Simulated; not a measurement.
# Er2Co4Si4, RPBE: a self-consistent calculation at fixed positions

Program: an electronic-structure code (development build), plane waves with its own PAW datasets. The cell is strained, with displaced atoms. It was generated, and needn't be a real material.

## Input

Lengths are in Å, energies in eV and positions fractional. Keys for the starting density, mixing and convergence are left out.

```yaml
crystal:
  lattice:
    - [-1.883217, 1.898795, 4.714658]
    - [3.752719, 0.008625, -0.008918]
    - [0.01725, 7.521349, 0.03636]
  atoms:
    - { symbol: Er, position: [0.029018, 0.024615, 0.991409] }
    - { symbol: Er, position: [0.937795, 0.996446, 0.5112] }
    - { symbol: Co, position: [0.553849, 0.236662, 0.595878] }
    - { symbol: Co, position: [0.483765, 0.328177, 0.116648] }
    - { symbol: Co, position: [0.460495, 0.716547, 0.905888] }
    - { symbol: Co, position: [0.539537, 0.774683, 0.352793] }
    - { symbol: Si, position: [0.787699, 0.41682, 0.303501] }
    - { symbol: Si, position: [0.751406, 0.44231, 0.7858] }
    - { symbol: Si, position: [0.236638, 0.683428, 0.17304] }
    - { symbol: Si, position: [0.220635, 0.60549, 0.712423] }
kpoints:
  mp_grid: { grid: [4, 5, 3], shift: [0.5, 0.0, 0.0] }
magnetization:
  spin_polarized: false
scf:
  occupations: { method: fermi_dirac, width: 0.0271 }
  lower_state_search: "off"
hamiltonian:
  pseudopotentials: { kind: paw }
  xc: rpbe
basis:
  ecutwfc: 420
```

## Result

- Free energy: -47275.8848 eV per cell, -4727.5885 eV per atom (its zero depends on the PAW datasets)
- Energy extrapolated to zero smearing: -47275.8168 eV per cell
- Valence electrons: 128
- k-points at the start of the run: 30
- Spin: not polarised

Electrons near each atom are the smooth valence density's integral over a sphere (radii in Å: Er 1.40, Co 1.39, Si 1.40). The spheres may overlap, only waves up to 11 Å⁻¹ are summed, and the values aren't ionic charges.

| Atom | Electrons |
|---|---|
| Er 1 | 20.36 |
| Er 2 | 20.40 |
| Co 3 | 17.52 |
| Co 4 | 17.34 |
| Co 5 | 17.74 |
| Co 6 | 17.16 |
| Si 7 | 4.52 |
| Si 8 | 4.37 |
| Si 9 | 4.85 |
| Si 10 | 3.87 |

Long-wave Fourier components of the smooth valence density, as its integral over the cell times exp(-iG·r), in electrons:

| h k l | d, Å | Re | Im |
|---|---|---|---|
| 0 0 1 | 6.960 | 2.79 | -2.64 |
| 1 0 1 | 4.838 | -0.99 | -14.4 |
| 1 0 0 | 4.701 | -21.9 | 7.07 |
| 1 0 2 | 3.503 | 22.4 | 2.22 |
| 1 -1 0 | 3.491 | 29.2 | 7.66 |
| 0 0 2 | 3.480 | 34.3 | -1.44 |
| 0 1 0 | 3.480 | 20.9 | 0.21 |
| 1 0 -1 | 3.351 | -2.43 | -25.3 |
| 0 1 1 | 3.312 | -6.05 | 5.81 |
| 1 -1 1 | 3.305 | 11.8 | -7.90 |
| 1 -1 -1 | 2.964 | 7.19 | 5.79 |
| 0 1 -1 | 2.945 | -11.7 | -0.04 |
| 0 1 2 | 2.663 | -15.4 | -2.74 |
| 1 -1 2 | 2.650 | -14.7 | -0.06 |

This state isn't known to be the ground state.
